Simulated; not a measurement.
# S2LaRh2, a composed functional: a self-consistent calculation at fixed positions

Program: an electronic-structure code (development build), plane waves with its own PAW datasets. The cell is a known structure type with other elements put in, at an estimated volume. It was generated, and needn't be a real material.

## Input

Lengths are in Å, energies in eV and positions fractional. Keys for the starting density, mixing and convergence are left out.

```yaml
crystal:
  lattice:
    - [0.0, 3.830022, 0.0]
    - [3.830022, 0.0, 0.0]
    - [1.915011, 1.915011, -6.480526]
  atoms:
    - { symbol: S, position: [0.36, 0.36, 0.28] }
    - { symbol: S, position: [0.64, 0.64, 0.72] }
    - { symbol: La, position: [0.0, 0.0, 0.0] }
    - { symbol: Rh, position: [0.75, 0.25, 0.5] }
    - { symbol: Rh, position: [0.25, 0.75, 0.5] }
kpoints:
  mp_grid: { grid: [5, 5, 3], shift: [0.5, 0.5, 0.0] }
magnetization:
  spin_polarized: false
scf:
  occupations: { method: fermi_dirac }
  lower_state_search: "off"
hamiltonian:
  pseudopotentials: { kind: paw }
  xc: { exchange: r2scan, correlation: pbe }
basis:
  ecutwfc: 500
```

## Result

- Free energy: -20909.6632 eV per cell, -4181.9326 eV per atom (its zero depends on the PAW datasets)
- Energy extrapolated to zero smearing: -20909.5774 eV per cell
- Valence electrons: 57
- k-points at the start of the run: 24
- Spin: not polarised

Electrons near each atom are the smooth valence density's integral over a sphere (radii in Å: S 1.32, La 1.40, Rh 1.40). The spheres may overlap, only waves up to 11 Å⁻¹ are summed, and the values aren't ionic charges.

| Atom | Electrons |
|---|---|
| S 1 | 5.65 |
| S 2 | 5.65 |
| La 3 | 8.13 |
| Rh 4 | 16.54 |
| Rh 5 | 16.54 |

Long-wave Fourier components of the smooth valence density, as its integral over the cell times exp(-iG·r), in electrons:

| h k l | d, Å | Re | Im |
|---|---|---|---|
| 0 0 1 | 6.481 | -23.9 | 0.00 |
| 0 1 0 | 3.673 | 0.83 | 0.00 |
| 0 1 1 | 3.673 | 0.83 | 0.00 |
| 1 0 0 | 3.673 | 0.83 | 0.00 |
| 1 0 1 | 3.673 | 0.83 | 0.00 |
| 0 0 2 | 3.240 | 21.7 | 0.00 |
| 0 1 2 | 2.866 | 7.75 | 0.00 |
| 0 1 -1 | 2.866 | 7.75 | 0.00 |
| 1 0 2 | 2.866 | 7.75 | 0.00 |
| 1 0 -1 | 2.866 | 7.75 | 0.00 |
| 1 1 1 | 2.708 | -12.1 | 0.00 |
| 1 -1 0 | 2.708 | -12.1 | 0.00 |
| 1 1 0 | 2.499 | 20.1 | 0.00 |
| 1 1 2 | 2.499 | 20.1 | 0.00 |

This state isn't known to be the ground state.
